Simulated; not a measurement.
# TmN, r2SCAN: a self-consistent calculation at fixed positions

Program: an electronic-structure code (development build), plane waves with its own PAW datasets. The cell is a known structure type with other elements put in, at an estimated volume. It was generated, and needn't be a real material.

## Input

Lengths are in Å, energies in eV and positions fractional. Keys for the starting density, mixing and convergence are left out.

```yaml
crystal:
  lattice:
    - [0.0, 2.38134321, 2.38134321]
    - [2.38134321, 0.0, 2.38134321]
    - [2.38134321, 2.38134321, 0.0]
  symmetry: { detect: false, time_reversal: true }
  atoms:
    - { symbol: Tm, position: [0.0, 0.0, 0.0], spin: 2.0 }
    - { symbol: "N", position: [0.5, 0.5, 0.5] }
kpoints:
  mp_grid: { grid: [7, 7, 7], shift: [0.0, 0.0, 0.0] }
magnetization:
  spin_polarized: true
scf:
  occupations: { method: fermi_dirac }
hamiltonian:
  pseudopotentials: { kind: paw }
  xc: r2scan
basis:
  ecutwfc: 500
```

## Result

- Free energy: -13311.3819 eV per cell, -6655.6909 eV per atom (its zero depends on the PAW datasets)
- Energy extrapolated to zero smearing: -13311.3784 eV per cell
- Valence electrons: 28
- k-points at the start of the run: 172
- Spin: collinear
- Total spin moment of the cell: about 2.0 μB

Electrons near each atom are the smooth valence density's integral over a sphere (radii in Å: Tm 1.40, N 1.02). The spheres may overlap, only waves up to 11 Å⁻¹ are summed, and the values aren't ionic charges. The spin moments are the program's own, from other spheres that don't overlap.

| Atom | Electrons | Spin moment, μB |
|---|---|---|
| Tm 1 | 20.99 | 1.94 |
| N 2 | 4.93 | 0.03 |

Long-wave Fourier components of the smooth valence density, as its integral over the cell times exp(-iG·r), in electrons:

| h k l | d, Å | Re | Im |
|---|---|---|---|
| 0 0 1 | 2.750 | 11.5 | 0.00 |
| 0 1 0 | 2.750 | 11.5 | 0.00 |
| 1 0 0 | 2.750 | 11.5 | 0.00 |
| 1 1 1 | 2.750 | 11.5 | 0.00 |
| 0 1 1 | 2.381 | 16.2 | 0.00 |
| 1 0 1 | 2.381 | 16.2 | 0.00 |
| 1 1 0 | 2.381 | 16.2 | 0.00 |
| 0 1 -1 | 1.684 | 10.8 | 0.00 |
| 1 0 -1 | 1.684 | 10.8 | 0.00 |
| 1 1 2 | 1.684 | 10.8 | 0.00 |
| 1 2 1 | 1.684 | 10.8 | 0.00 |
| 1 -1 0 | 1.684 | 10.8 | 0.00 |
| 2 1 1 | 1.684 | 10.8 | 0.00 |
| 0 1 2 | 1.436 | 6.64 | 0.00 |

This state isn't known to be the ground state. An open f shell has many self-consistent states, and a run often ends in a higher one.
